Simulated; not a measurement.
# Re2Ga2Si2, PBE: a self-consistent calculation at fixed positions

Program: an electronic-structure code (development build), plane waves with its own PAW datasets. The cell is strained, with displaced atoms. It was generated, and needn't be a real material.

## Input

Lengths are in Å, energies in eV and positions fractional. Keys for the starting density, mixing and convergence are left out.

```yaml
crystal:
  lattice:
    - [3.184623, -0.007354, -0.00395]
    - [-0.007354, 3.159707, 0.001221]
    - [-0.00996, 0.003079, 8.003404]
  atoms:
    - { symbol: Re, position: [0.770928, 0.717849, 0.736048] }
    - { symbol: Re, position: [0.251533, 0.193976, 0.290191] }
    - { symbol: Ga, position: [0.251429, 0.231162, 0.931208] }
    - { symbol: Ga, position: [0.73598, 0.751627, 0.087983] }
    - { symbol: Si, position: [0.73729, 0.731207, 0.41502] }
    - { symbol: Si, position: [0.346849, 0.312277, 0.568472] }
kpoints:
  mp_grid: { grid: [6, 6, 3], shift: [0.0, 0.5, 0.5] }
magnetization:
  spin_polarized: false
scf:
  occupations: { method: fermi_dirac }
  lower_state_search: "off"
hamiltonian:
  pseudopotentials: { kind: paw }
  xc: pbe
basis:
  ecutwfc: 420
```

## Result

- Free energy: -30573.7255 eV per cell, -5095.6209 eV per atom (its zero depends on the PAW datasets)
- Energy extrapolated to zero smearing: -30573.7125 eV per cell
- Valence electrons: 64
- k-points at the start of the run: 54
- Spin: not polarised

Electrons near each atom are the smooth valence density's integral over a sphere (radii in Å: Re 1.40, Ga 1.40, Si 1.40). The spheres may overlap, only waves up to 11 Å⁻¹ are summed, and the values aren't ionic charges.

| Atom | Electrons |
|---|---|
| Re 1 | 13.86 |
| Re 2 | 14.18 |
| Ga 3 | 12.49 |
| Ga 4 | 12.51 |
| Si 5 | 4.43 |
| Si 6 | 4.35 |

Long-wave Fourier components of the smooth valence density, as its integral over the cell times exp(-iG·r), in electrons:

| h k l | d, Å | Re | Im |
|---|---|---|---|
| 0 0 1 | 8.003 | 10.9 | -1.19 |
| 0 0 2 | 4.002 | -5.98 | 2.16 |
| 1 0 0 | 3.185 | -0.74 | 0.08 |
| 0 1 0 | 3.160 | 1.82 | 0.47 |
| 1 0 -1 | 2.962 | 6.43 | -0.64 |
| 1 0 1 | 2.956 | -6.76 | 1.98 |
| 0 1 1 | 2.940 | -4.92 | -3.37 |
| 0 1 -1 | 2.938 | 6.84 | 4.84 |
| 0 0 3 | 2.668 | 8.27 | -2.09 |
| 1 0 -2 | 2.495 | -18.4 | -2.93 |
| 1 0 2 | 2.489 | 15.6 | -1.70 |
| 0 1 2 | 2.481 | 16.5 | -0.44 |
| 0 1 -2 | 2.479 | -16.8 | -4.69 |
| 1 -1 0 | 2.248 | 26.1 | -4.10 |

This state isn't known to be the ground state.
